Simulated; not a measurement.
# F8Ag2Na2, PBE: a self-consistent calculation at fixed positions

Program: an electronic-structure code (development build), plane waves with its own PAW datasets. The cell is a slab in vacuum. It was generated, and needn't be a real material.

## Input

Lengths are in Å, energies in eV and positions fractional. Keys for the starting density, mixing and convergence are left out.

```yaml
crystal:
  lattice:
    - [6.395978, 0.0, 0.0]
    - [-1.8338, 6.121067, 0.0]
    - [0.0, 0.0, 17.18343974]
  atoms:
    - { symbol: F, position: [0.715593, 0.47275, 0.57063112] }
    - { symbol: F, position: [0.541742, 0.271235, 0.42786128] }
    - { symbol: F, position: [0.382832, 0.126355, 0.57236047] }
    - { symbol: F, position: [0.031082, 0.792308, 0.49708291] }
    - { symbol: F, position: [0.787665, 0.03427, 0.49642333] }
    - { symbol: F, position: [0.11174, 0.36663, 0.57625843] }
    - { symbol: F, position: [0.275357, 0.537434, 0.42207031] }
    - { symbol: F, position: [0.455097, 0.731581, 0.57459283] }
    - { symbol: Ag, position: [0.41206, 0.405037, 0.56902433] }
    - { symbol: Ag, position: [0.905827, 0.899008, 0.57792969] }
    - { symbol: Na, position: [0.411959, 0.898982, 0.45775835] }
    - { symbol: Na, position: [0.915738, 0.419396, 0.45878066] }
kpoints:
  mp_grid: { grid: [3, 3, 1], shift: [0.0, 0.5, 0.0] }
magnetization:
  spin_polarized: false
scf:
  occupations: { method: fermi_dirac }
hamiltonian:
  pseudopotentials: { kind: paw }
  xc: pbe
basis:
  ecutwfc: 420
```

## Result

- Free energy: -24613.8823 eV per cell, -2051.1569 eV per atom (its zero depends on the PAW datasets)
- Energy extrapolated to zero smearing: -24613.7495 eV per cell
- Valence electrons: 112
- k-points at the start of the run: 5
- Spin: not polarised

Electrons near each atom are the smooth valence density's integral over a sphere (radii in Å: F 0.96, Ag 1.40, Na 1.40). The spheres may overlap, only waves up to 11 Å⁻¹ are summed, and the values aren't ionic charges.

| Atom | Electrons |
|---|---|
| F 1 | 6.70 |
| F 2 | 6.53 |
| F 3 | 6.78 |
| F 4 | 6.70 |
| F 5 | 6.65 |
| F 6 | 6.69 |
| F 7 | 6.54 |
| F 8 | 6.64 |
| Ag 9 | 19.06 |
| Ag 10 | 18.21 |
| Na 11 | 8.29 |
| Na 12 | 8.29 |

Long-wave Fourier components of the smooth valence density, as the integral over the cell of the density times exp(-iG·r), in electrons:

| h k l | d, Å | Re | Im |
|---|---|---|---|
| 0 0 1 | 17.183 | -102 | 17.7 |
| 0 0 2 | 8.592 | 74.4 | -29.9 |
| 1 0 0 | 6.127 | -7.52 | -3.53 |
| 0 1 0 | 6.121 | -7.35 | -2.97 |
| 1 0 1 | 5.771 | 5.18 | 3.02 |
| 1 0 -1 | 5.771 | 7.16 | 2.22 |
| 0 1 1 | 5.766 | 5.22 | 3.03 |
| 0 1 -1 | 5.766 | 6.62 | 1.62 |
| 0 0 3 | 5.728 | -37.6 | 33.1 |
| 1 -1 0 | 5.128 | 14.3 | -0.86 |
| 1 0 2 | 4.988 | -0.93 | -0.52 |
| 1 0 -2 | 4.988 | -3.96 | 0.19 |
| 0 1 2 | 4.985 | -1.01 | -1.40 |
| 0 1 -2 | 4.985 | -3.02 | 0.36 |

This state isn't known to be the ground state.
